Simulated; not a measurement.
# Pd2Sr, a composed functional: a self-consistent calculation at fixed positions

Program: an electronic-structure code (development build), plane waves with its own PAW datasets. The cell is a known structure type with other elements put in, at an estimated volume. It was generated, and needn't be a real material.

## Input

Lengths are in Å, energies in eV and positions fractional. Keys for the starting density, mixing and convergence are left out.

```yaml
crystal:
  lattice:
    - [0.0, 4.16279684, 0.0]
    - [4.16279684, 0.0, 0.0]
    - [2.08139892, 2.08139892, -5.02779397]
  atoms:
    - { symbol: Pd, position: [0.75, 0.25, 0.5] }
    - { symbol: Pd, position: [0.25, 0.75, 0.5] }
    - { symbol: Sr, position: [0.0, 0.0, 0.0] }
kpoints:
  mp_grid: { grid: [5, 5, 4], shift: [0.0, 0.0, 0.5] }
magnetization:
  spin_polarized: false
scf:
  occupations: { method: methfessel_paxton, width: 0.0142 }
  lower_state_search: "off"
hamiltonian:
  pseudopotentials: { kind: paw }
  xc: { exchange: { rpw86: 0.36, pbe: 0.64 }, correlation: vwn5 }
basis:
  ecutwfc: 420
```

## Result

- Free energy: -17685.8505 eV per cell, -5895.2835 eV per atom (its zero depends on the PAW datasets)
- Energy extrapolated to zero smearing: -17685.8505 eV per cell
- Valence electrons: 46
- k-points at the start of the run: 30
- Spin: not polarised

Electrons near each atom are the smooth valence density's integral over a sphere (radii in Å: Pd 1.40, Sr 1.40). The spheres may overlap, only waves up to 11 Å⁻¹ are summed, and the values aren't ionic charges.

| Atom | Electrons |
|---|---|
| Pd 1 | 17.14 |
| Pd 2 | 17.14 |
| Sr 3 | 8.01 |

Long-wave Fourier components of the smooth valence density, as its integral over the cell times exp(-iG·r), in electrons:

| h k l | d, Å | Re | Im |
|---|---|---|---|
| 0 0 1 | 5.028 | -23.7 | 0.00 |
| 0 1 0 | 3.846 | 5.92 | 0.00 |
| 0 1 1 | 3.846 | 5.92 | 0.00 |
| 1 0 0 | 3.846 | 5.92 | 0.00 |
| 1 0 1 | 3.846 | 5.92 | 0.00 |
| 1 1 1 | 2.943 | -18.5 | 0.00 |
| 1 -1 0 | 2.943 | -18.5 | 0.00 |
| 0 1 2 | 2.611 | 3.88 | 0.00 |
| 0 1 -1 | 2.611 | 3.88 | 0.00 |
| 1 0 2 | 2.611 | 3.88 | 0.00 |
| 1 0 -1 | 2.611 | 3.88 | 0.00 |
| 1 -1 -1 | 2.540 | 23.9 | 0.00 |
| 1 1 0 | 2.540 | 23.9 | 0.00 |
| 1 1 2 | 2.540 | 23.9 | 0.00 |

This state isn't known to be the ground state.
